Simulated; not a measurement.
# Hf4C4, PBE: a self-consistent calculation at fixed positions

Program: an electronic-structure code (development build), plane waves with its own PAW datasets. The cell is strained, with displaced atoms. It was generated, and needn't be a real material.

## Input

Lengths are in Å, energies in eV and positions fractional. Keys for the starting density, mixing and convergence are left out.

```yaml
crystal:
  lattice:
    - [-2.054453, 0.036348, 2.120797]
    - [2.274015, -4.475355, 2.267663]
    - [2.017808, 4.291843, 2.156847]
  atoms:
    - { symbol: Hf, position: [0.991295, 0.008329, 0.018578] }
    - { symbol: Hf, position: [0.985824, 0.500579, 0.490843] }
    - { symbol: Hf, position: [0.506241, 0.979463, 0.475514] }
    - { symbol: Hf, position: [0.539443, 0.500591, 0.990162] }
    - { symbol: C, position: [0.99053, 0.262005, 0.762305] }
    - { symbol: C, position: [0.008939, 0.750421, 0.242584] }
    - { symbol: C, position: [0.504187, 0.231924, 0.233081] }
    - { symbol: C, position: [0.484964, 0.731682, 0.745788] }
kpoints:
  mp_grid: { grid: [6, 4, 4], shift: [0.5, 0.5, 0.5] }
magnetization:
  spin_polarized: false
scf:
  occupations: { method: fermi_dirac }
  lower_state_search: "off"
hamiltonian:
  pseudopotentials: { kind: paw }
  xc: pbe
basis:
  ecutwfc: 420
```

## Result

- Free energy: -63889.8242 eV per cell, -7986.2280 eV per atom (its zero depends on the PAW datasets)
- Energy extrapolated to zero smearing: -63889.8075 eV per cell
- Valence electrons: 120
- k-points at the start of the run: 48
- Spin: not polarised

Electrons near each atom are the smooth valence density's integral over a sphere (radii in Å: Hf 1.40, C 1.06). The spheres may overlap, only waves up to 11 Å⁻¹ are summed, and the values aren't ionic charges.

| Atom | Electrons |
|---|---|
| Hf 1 | 25.24 |
| Hf 2 | 25.05 |
| Hf 3 | 25.05 |
| Hf 4 | 25.29 |
| C 5 | 4.23 |
| C 6 | 4.43 |
| C 7 | 4.40 |
| C 8 | 4.24 |

Long-wave Fourier components of the smooth valence density, as its integral over the cell times exp(-iG·r), in electrons:

| h k l | d, Å | Re | Im |
|---|---|---|---|
| 0 1 0 | 5.182 | -0.47 | 1.88 |
| 0 0 1 | 4.898 | 0.81 | -5.83 |
| 0 1 -1 | 4.377 | -0.04 | 2.46 |
| 0 1 1 | 3.076 | 0.51 | -9.30 |
| 1 0 0 | 2.951 | 0.45 | 7.29 |
| 0 2 -1 | 2.700 | -0.01 | -1.66 |
| 0 2 0 | 2.591 | 54.1 | 1.51 |
| 1 1 0 | 2.578 | 0.01 | -6.53 |
| 0 1 -2 | 2.577 | -0.31 | 3.88 |
| 1 0 1 | 2.573 | 0.39 | 1.43 |
| 1 -1 0 | 2.551 | -0.88 | -0.98 |
| 1 0 -1 | 2.484 | 0.29 | 3.86 |
| 1 -1 1 | 2.476 | 52.3 | -0.89 |
| 0 0 2 | 2.449 | 51.0 | 4.24 |

This state isn't known to be the ground state.
